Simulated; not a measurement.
# Sr2SiS6B2, r2SCAN: a self-consistent calculation at fixed positions

Program: an electronic-structure code (development build), plane waves with its own PAW datasets. The cell is a slab in vacuum. It was generated, and needn't be a real material.

## Input

Lengths are in Å, energies in eV and positions fractional. Keys for the starting density, mixing and convergence are left out.

```yaml
crystal:
  lattice:
    - [5.943188, 0.0, 0.0]
    - [-0.052001, 8.998534, 0.0]
    - [0.0, 0.0, 20.06981358]
  atoms:
    - { symbol: Sr, position: [0.327557, 0.378327, 0.49727031] }
    - { symbol: Sr, position: [0.297364, 0.932988, 0.47223445] }
    - { symbol: Si, position: [0.810659, 0.662621, 0.47676618] }
    - { symbol: S, position: [0.780454, 0.896679, 0.47670781] }
    - { symbol: S, position: [0.582158, 0.630539, 0.57317578] }
    - { symbol: S, position: [0.839402, 0.389832, 0.48371196] }
    - { symbol: S, position: [0.561831, 0.10582, 0.56118032] }
    - { symbol: S, position: [0.01217, 0.054836, 0.57647838] }
    - { symbol: S, position: [0.154981, 0.66025, 0.55392344] }
    - { symbol: B, position: [0.764589, 0.033233, 0.54220226] }
    - { symbol: B, position: [0.853979, 0.288978, 0.42352162] }
kpoints:
  mp_grid: { grid: [3, 2, 1], shift: [0.0, 0.0, 0.0] }
magnetization:
  spin_polarized: false
scf:
  occupations: { method: fermi_dirac }
  lower_state_search: "off"
hamiltonian:
  pseudopotentials: { kind: paw }
  xc: r2scan
efield:
  axis: 3
  dipole_correction: true
  amplitude: -0.161
basis:
  ecutwfc: 500
```

## Result

- Free energy: -13496.4934 eV per cell, -1226.9539 eV per atom (its zero depends on the PAW datasets)
- Energy extrapolated to zero smearing: -13496.3895 eV per cell
- Valence electrons: 66
- k-points at the start of the run: 4
- Spin: not polarised

Electrons near each atom are the smooth valence density's integral over a sphere (radii in Å: Sr 1.40, Si 1.40, S 1.32, B 1.15). The spheres may overlap, only waves up to 11 Å⁻¹ are summed, and the values aren't ionic charges.

| Atom | Electrons |
|---|---|
| Sr 1 | 7.97 |
| Sr 2 | 8.03 |
| Si 3 | 3.37 |
| S 4 | 5.74 |
| S 5 | 5.13 |
| S 6 | 5.88 |
| S 7 | 6.02 |
| S 8 | 5.65 |
| S 9 | 5.15 |
| B 10 | 4.47 |
| B 11 | 3.09 |

Long-wave Fourier components of the smooth valence density, as its integral over the cell times exp(-iG·r), in electrons:

| h k l | d, Å | Re | Im |
|---|---|---|---|
| 0 0 1 | 20.070 | -61.8 | 5.25 |
| 0 0 2 | 10.035 | 50.6 | -8.68 |
| 0 1 0 | 8.998 | 5.03 | 0.38 |
| 0 1 1 | 8.211 | -5.81 | 0.78 |
| 0 1 -1 | 8.211 | -3.14 | -1.59 |
| 0 1 2 | 6.699 | 5.04 | -1.45 |
| 0 1 -2 | 6.699 | 0.92 | 2.24 |
| 0 0 3 | 6.690 | -35.7 | 9.18 |
| 1 0 0 | 5.943 | -0.40 | 2.03 |
| 1 0 1 | 5.699 | 1.01 | -2.71 |
| 1 0 -1 | 5.699 | 0.18 | -0.20 |
| 0 1 3 | 5.369 | -2.90 | 1.51 |
| 0 1 -3 | 5.369 | 0.91 | -1.89 |
| 1 0 2 | 5.114 | -1.70 | 2.11 |

This state isn't known to be the ground state.
